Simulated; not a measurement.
# PdHgCl5Cs2, PBE: a self-consistent calculation at fixed positions

Program: an electronic-structure code (development build), plane waves with its own PAW datasets. The cell is a crystal's, with a point defect. It was generated, and needn't be a real material.

## Input

Lengths are in Å, energies in eV and positions fractional. Keys for the starting density, mixing and convergence are left out.

```yaml
crystal:
  lattice:
    - [0.136229, 7.414138, 0.157408]
    - [7.412569, 0.136229, -0.11035]
    - [3.855128, 3.660029, -5.283919]
  atoms:
    - { symbol: Pd, position: [0.011119, 0.017733, 0.982691] }
    - { symbol: Hg, position: [0.485844, 0.484428, 0.003616] }
    - { symbol: Cl, position: [0.289398, 0.278042, 0.427681] }
    - { symbol: Cl, position: [0.718761, 0.705233, 0.573516] }
    - { symbol: Cs, position: [0.762262, 0.256369, 0.500081] }
    - { symbol: Cs, position: [0.243099, 0.751363, 0.50276] }
    - { symbol: Cl, position: [0.220296, 0.796956, 0.996885] }
    - { symbol: Cl, position: [0.78739, 0.794254, 0.991059] }
    - { symbol: Cl, position: [0.788306, 0.225755, 0.004302] }
kpoints:
  mp_grid: { grid: [3, 3, 4], shift: [0.5, 0.5, 0.0] }
magnetization:
  spin_polarized: false
scf:
  occupations: { method: fermi_dirac }
  lower_state_search: "off"
hamiltonian:
  pseudopotentials: { kind: paw }
  xc: pbe
basis:
  ecutwfc: 420
```

## Result

- Free energy: -37534.5052 eV per cell, -4170.5006 eV per atom (its zero depends on the PAW datasets)
- Energy extrapolated to zero smearing: -37534.4440 eV per cell
- Valence electrons: 91
- k-points at the start of the run: 19
- Spin: not polarised

Electrons near each atom are the smooth valence density's integral over a sphere (radii in Å: Pd 1.40, Hg 1.40, Cl 1.28, Cs 1.40). The spheres may overlap, only waves up to 11 Å⁻¹ are summed, and the values aren't ionic charges.

| Atom | Electrons |
|---|---|
| Pd 1 | 17.45 |
| Hg 2 | 18.69 |
| Cl 3 | 6.28 |
| Cl 4 | 6.25 |
| Cs 5 | 6.68 |
| Cs 6 | 6.67 |
| Cl 7 | 6.32 |
| Cl 8 | 6.24 |
| Cl 9 | 6.32 |

Long-wave Fourier components of the smooth valence density, as its integral over the cell times exp(-iG·r), in electrons:

| h k l | d, Å | Re | Im |
|---|---|---|---|
| 1 0 0 | 6.200 | 0.68 | 3.31 |
| 0 1 1 | 6.163 | -0.33 | 4.31 |
| 0 1 0 | 5.984 | -0.07 | 2.05 |
| 1 0 1 | 5.950 | -1.01 | 5.43 |
| 1 1 1 | 5.338 | 37.7 | 3.84 |
| 0 0 1 | 5.302 | 27.0 | 1.72 |
| 1 -1 0 | 5.141 | 26.6 | -0.68 |
| 1 -1 -1 | 3.791 | 24.7 | -0.42 |
| 1 1 0 | 3.779 | 33.1 | 1.00 |
| 1 1 2 | 3.745 | 33.1 | 2.63 |
| 0 2 1 | 3.703 | 32.6 | 4.77 |
| 2 0 1 | 3.703 | 32.6 | 3.29 |
| 1 -1 1 | 3.598 | 24.0 | 2.26 |
| 1 0 -1 | 3.245 | 6.02 | -0.12 |

This state isn't known to be the ground state.
